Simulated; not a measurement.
# YCl6LiCs2, r2SCAN: a self-consistent calculation at fixed positions

Program: an electronic-structure code (development build), plane waves with its own PAW datasets. The cell is strained, with displaced atoms. It was generated, and needn't be a real material.

## Input

Lengths are in Å, energies in eV and positions fractional. Keys for the starting density, mixing and convergence are left out.

```yaml
crystal:
  lattice:
    - [0.057185, 5.131306, 5.088306]
    - [5.264695, 0.00794, 5.137551]
    - [5.279789, 5.195645, -0.007154]
  atoms:
    - { symbol: "Y", position: [0.989278, 0.987151, 0.991983] }
    - { symbol: Cl, position: [0.764479, 0.26357, 0.270104] }
    - { symbol: Cl, position: [0.260253, 0.747599, 0.247598] }
    - { symbol: Cl, position: [0.260256, 0.682714, 0.780789] }
    - { symbol: Cl, position: [0.785686, 0.257881, 0.748528] }
    - { symbol: Cl, position: [0.216345, 0.287453, 0.753014] }
    - { symbol: Cl, position: [0.722348, 0.750735, 0.250153] }
    - { symbol: Li, position: [0.469978, 0.526729, 0.478238] }
    - { symbol: Cs, position: [0.273695, 0.259086, 0.248445] }
    - { symbol: Cs, position: [0.750737, 0.739085, 0.734713] }
kpoints:
  mp_grid: { grid: [3, 3, 3], shift: [0.0, 0.0, 0.5] }
magnetization:
  spin_polarized: false
scf:
  occupations: { method: fermi_dirac }
  lower_state_search: "off"
hamiltonian:
  pseudopotentials: { kind: paw }
  xc: r2scan
basis:
  ecutwfc: 500
```

## Result

- Free energy: -21961.4178 eV per cell, -2196.1418 eV per atom (its zero depends on the PAW datasets)
- Energy extrapolated to zero smearing: -21961.4178 eV per cell
- Valence electrons: 74
- k-points at the start of the run: 14
- Spin: not polarised

Electrons near each atom are the smooth valence density's integral over a sphere (radii in Å: Y 1.40, Cl 1.28, Li 1.40, Cs 1.40). The spheres may overlap, only waves up to 11 Å⁻¹ are summed, and the values aren't ionic charges.

| Atom | Electrons |
|---|---|
| Y 1 | 8.85 |
| Cl 2 | 6.24 |
| Cl 3 | 6.28 |
| Cl 4 | 6.26 |
| Cl 5 | 6.34 |
| Cl 6 | 6.27 |
| Cl 7 | 6.28 |
| Li 8 | 2.81 |
| Cs 9 | 6.69 |
| Cs 10 | 6.69 |

Long-wave Fourier components of the smooth valence density, as its integral over the cell times exp(-iG·r), in electrons:

| h k l | d, Å | Re | Im |
|---|---|---|---|
| 0 0 1 | 6.006 | 6.12 | -0.05 |
| 1 1 1 | 5.994 | 5.61 | 1.01 |
| 0 1 0 | 5.983 | 0.56 | 0.70 |
| 1 0 0 | 5.907 | 6.50 | 0.04 |
| 0 1 1 | 5.243 | 9.76 | -1.33 |
| 1 0 1 | 5.159 | 9.27 | 2.87 |
| 1 1 0 | 5.116 | 9.13 | 0.43 |
| 1 1 2 | 3.703 | 7.72 | 6.26 |
| 1 2 1 | 3.677 | 8.17 | -0.09 |
| 0 1 -1 | 3.653 | 6.74 | 3.15 |
| 1 -1 0 | 3.652 | 7.51 | 5.97 |
| 1 0 -1 | 3.647 | 7.62 | -4.78 |
| 2 1 1 | 3.613 | 7.39 | 0.65 |
| 1 2 2 | 3.166 | 4.34 | 1.22 |

This state isn't known to be the ground state.
